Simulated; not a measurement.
# Fe2Sr2O6, r2SCAN: a self-consistent calculation at fixed positions

Program: an electronic-structure code (development build), plane waves with its own PAW datasets. The cell is a known structure type with other elements put in, at an estimated volume. It was generated, and needn't be a real material.

## Input

Lengths are in Å, energies in eV and positions fractional. Keys for the starting density, mixing and convergence are left out.

```yaml
crystal:
  lattice:
    - [4.01545558, 4.01545558, 0.0]
    - [0.0, 4.01545558, 4.01545558]
    - [4.01545558, 0.0, 4.01545558]
  atoms:
    - { symbol: Fe, position: [0.0, 0.0, 0.0], spin: 4.0 }
    - { symbol: Fe, position: [0.5, 0.5, 0.5], spin: 4.0 }
    - { symbol: Sr, position: [0.25, 0.25, 0.25] }
    - { symbol: Sr, position: [0.75, 0.75, 0.75] }
    - { symbol: O, position: [0.25, 0.75, 0.25] }
    - { symbol: O, position: [0.75, 0.25, 0.75] }
    - { symbol: O, position: [0.25, 0.25, 0.75] }
    - { symbol: O, position: [0.75, 0.75, 0.25] }
    - { symbol: O, position: [0.25, 0.75, 0.75] }
    - { symbol: O, position: [0.75, 0.25, 0.25] }
kpoints:
  mp_grid: { grid: [4, 4, 4], shift: [0.0, 0.0, 0.0] }
magnetization:
  spin_polarized: true
scf:
  occupations: { method: cold, width: 0.231 }
hamiltonian:
  pseudopotentials: { kind: paw }
  xc: r2scan
basis:
  ecutwfc: 500
```

## Result

- Free energy: -19499.6490 eV per cell, -1949.9649 eV per atom (its zero depends on the PAW datasets)
- Energy extrapolated to zero smearing: -19499.6455 eV per cell
- Valence electrons: 88
- k-points at the start of the run: 8
- Spin: collinear
- Total spin moment of the cell: about 7.9 μB

Electrons near each atom are the smooth valence density's integral over a sphere (radii in Å: Fe 1.40, Sr 1.40, O 0.95). The spheres may overlap, only waves up to 11 Å⁻¹ are summed, and the values aren't ionic charges. The spin moments are the program's own, from other spheres that don't overlap.

| Atom | Electrons | Spin moment, μB |
|---|---|---|
| Fe 1 | 15.80 | 3.40 |
| Fe 2 | 15.80 | 3.40 |
| Sr 3 | 7.96 | 0.00 |
| Sr 4 | 7.96 | 0.00 |
| O 5 | 5.63 | 0.10 |
| O 6 | 5.63 | 0.10 |
| O 7 | 5.63 | 0.10 |
| O 8 | 5.63 | 0.10 |
| O 9 | 5.63 | 0.10 |
| O 10 | 5.63 | 0.10 |

Long-wave Fourier components of the smooth valence density, as its integral over the cell times exp(-iG·r), in electrons:

| h k l | d, Å | Re | Im |
|---|---|---|---|
| 0 1 1 | 4.016 | 23.4 | 0.00 |
| 1 0 1 | 4.016 | 23.4 | 0.00 |
| 1 1 0 | 4.016 | 23.4 | 0.00 |
| 1 2 1 | 2.839 | 21.4 | 0.00 |
| 2 1 1 | 2.839 | 21.4 | 0.00 |
| 0 1 -1 | 2.839 | 21.4 | 0.00 |
| 1 0 -1 | 2.839 | 21.4 | 0.00 |
| 1 1 2 | 2.839 | 21.4 | 0.00 |
| 1 -1 0 | 2.839 | 21.4 | 0.00 |
| 0 0 2 | 2.318 | -9.21 | 0.00 |
| 0 2 0 | 2.318 | -9.21 | 0.00 |
| 2 0 0 | 2.318 | -9.21 | 0.00 |
| 2 2 2 | 2.318 | -9.21 | 0.00 |
| 0 2 2 | 2.008 | 39.4 | 0.00 |

This state isn't known to be the ground state.
